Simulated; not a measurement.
# Pt2Ni2As2S4, PBEsol with spin-orbit coupling: a self-consistent calculation at fixed positions

Program: an electronic-structure code (development build), plane waves with its own PAW datasets. The cell is a known structure type with other elements put in, then strained and with its atoms displaced. It was generated, and needn't be a real material.

## Input

Lengths are in Å, energies in eV and positions fractional. Keys for the starting density, mixing and convergence are left out.

```yaml
crystal:
  lattice:
    - [-5.754605, -0.075246, -0.018067]
    - [0.011596, 0.032419, 3.74279]
    - [0.107866, 7.925678, 1.939909]
  atoms:
    - { symbol: Pt, position: [0.760033, 0.85961, 0.358441] }
    - { symbol: Pt, position: [0.264412, 0.243873, 0.642632] }
    - { symbol: Ni, position: [0.744838, 0.591482, 0.926251] }
    - { symbol: Ni, position: [0.257055, 0.50912, 0.095489] }
    - { symbol: As, position: [0.133737, 0.860312, 0.451386] }
    - { symbol: As, position: [0.657862, 0.299967, 0.547381] }
    - { symbol: S, position: [0.357248, 0.631032, 0.823752] }
    - { symbol: S, position: [0.838166, 0.459175, 0.169053] }
    - { symbol: S, position: [0.347285, 0.917453, 0.230066] }
    - { symbol: S, position: [0.840367, 0.184153, 0.773297] }
kpoints:
  mp_grid: { grid: [3, 5, 3], shift: [0.0, 0.0, 0.5] }
magnetization:
  noncollinear: true
  spin_orbit: true
scf:
  occupations: { method: fermi_dirac, width: 0.072 }
hamiltonian:
  pseudopotentials: { kind: paw_fr }
  xc: pbesol
basis:
  ecutwfc: 420
```

## Result

- Free energy: -49614.7578 eV per cell, -4961.4758 eV per atom (its zero depends on the PAW datasets)
- Energy extrapolated to zero smearing: -49614.6989 eV per cell
- Valence electrons: 126
- k-points at the start of the run: 23
- Spin: spinor wavefunctions, with every site's spin moment under 0.01 μB

Electrons near each atom are the smooth valence density's integral over a sphere (radii in Å: Pt 1.40, Ni 1.38, As 1.40, S 1.32). The spheres may overlap, only waves up to 11 Å⁻¹ are summed, and the values aren't ionic charges.

| Atom | Electrons |
|---|---|
| Pt 1 | 17.32 |
| Pt 2 | 17.18 |
| Ni 3 | 18.05 |
| Ni 4 | 17.81 |
| As 5 | 14.56 |
| As 6 | 14.64 |
| S 7 | 5.47 |
| S 8 | 5.64 |
| S 9 | 5.57 |
| S 10 | 5.59 |

Long-wave Fourier components of the smooth valence density, as its integral over the cell times exp(-iG·r), in electrons:

| h k l | d, Å | Re | Im |
|---|---|---|---|
| 0 0 1 | 7.907 | -11.5 | -1.94 |
| 1 0 0 | 5.753 | -0.75 | 1.68 |
| 1 0 -1 | 4.710 | -1.93 | 5.98 |
| 1 0 1 | 4.596 | -2.68 | -5.39 |
| 0 0 2 | 3.953 | 17.0 | -1.85 |
| 0 1 1 | 3.656 | -12.4 | 5.07 |
| 0 1 0 | 3.628 | -16.3 | 4.19 |
| 1 0 -2 | 3.298 | 36.1 | -2.94 |
| 1 0 2 | 3.220 | -33.8 | 11.7 |
| 1 -1 -1 | 3.102 | -10.7 | 9.66 |
| 0 1 2 | 3.076 | -46.9 | 20.0 |
| 1 1 1 | 3.069 | 2.03 | -9.42 |
| 1 1 0 | 3.069 | -0.59 | 7.71 |
| 1 -1 0 | 3.068 | 13.5 | -8.61 |

This state isn't known to be the ground state.
